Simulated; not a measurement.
# AgSbLi2, r2SCAN: a self-consistent calculation at fixed positions

Program: an electronic-structure code (development build), plane waves with its own PAW datasets. The cell is strained, with displaced atoms. It was generated, and needn't be a real material.

## Input

Lengths are in Å, energies in eV and positions fractional. Keys for the starting density, mixing and convergence are left out.

```yaml
crystal:
  lattice:
    - [-0.013797, 3.187238, 3.277355]
    - [3.201753, -0.005702, 3.26926]
    - [3.215183, 3.192574, -0.019132]
  atoms:
    - { symbol: Ag, position: [0.756882, 0.773594, 0.733747] }
    - { symbol: Sb, position: [0.023077, 0.006181, 0.014524] }
    - { symbol: Li, position: [0.225197, 0.25357, 0.314812] }
    - { symbol: Li, position: [0.498573, 0.504872, 0.533793] }
kpoints:
  mp_grid: { grid: [5, 5, 5], shift: [0.5, 0.5, 0.0] }
magnetization:
  spin_polarized: false
scf:
  occupations: { method: fermi_dirac }
  lower_state_search: "off"
hamiltonian:
  pseudopotentials: { kind: paw }
  xc: r2scan
basis:
  ecutwfc: 500
```

## Result

- Free energy: -14515.2157 eV per cell, -3628.8039 eV per atom (its zero depends on the PAW datasets)
- Energy extrapolated to zero smearing: -14515.2155 eV per cell
- Valence electrons: 40
- k-points at the start of the run: 63
- Spin: not polarised

Electrons near each atom are the smooth valence density's integral over a sphere (radii in Å: Ag 1.40, Sb 1.40, Li 1.40). The spheres may overlap, only waves up to 11 Å⁻¹ are summed, and the values aren't ionic charges.

| Atom | Electrons |
|---|---|
| Ag 1 | 18.22 |
| Sb 2 | 13.30 |
| Li 3 | 2.79 |
| Li 4 | 2.66 |

Long-wave Fourier components of the smooth valence density, as the integral over the cell of the density times exp(-iG·r), in electrons:

| h k l | d, Å | Re | Im |
|---|---|---|---|
| 0 0 1 | 3.744 | 6.15 | 12.0 |
| 1 0 0 | 3.736 | 9.29 | 10.9 |
| 0 1 0 | 3.723 | 10.5 | 11.9 |
| 1 1 1 | 3.715 | 7.35 | -14.7 |
| 1 1 0 | 3.283 | -3.77 | 0.50 |
| 0 1 1 | 3.215 | -3.79 | -0.27 |
| 1 0 1 | 3.193 | -4.06 | -2.89 |
| 1 0 -1 | 2.307 | 19.6 | -0.61 |
| 0 1 -1 | 2.293 | 19.4 | -1.22 |
| 1 2 1 | 2.288 | 19.0 | -5.28 |
| 2 1 1 | 2.285 | 19.1 | -4.58 |
| 1 -1 0 | 2.266 | 19.5 | 0.67 |
| 1 1 2 | 2.265 | 18.6 | -3.92 |
| 1 1 -1 | 1.977 | 7.38 | 5.76 |

This state isn't known to be the ground state.
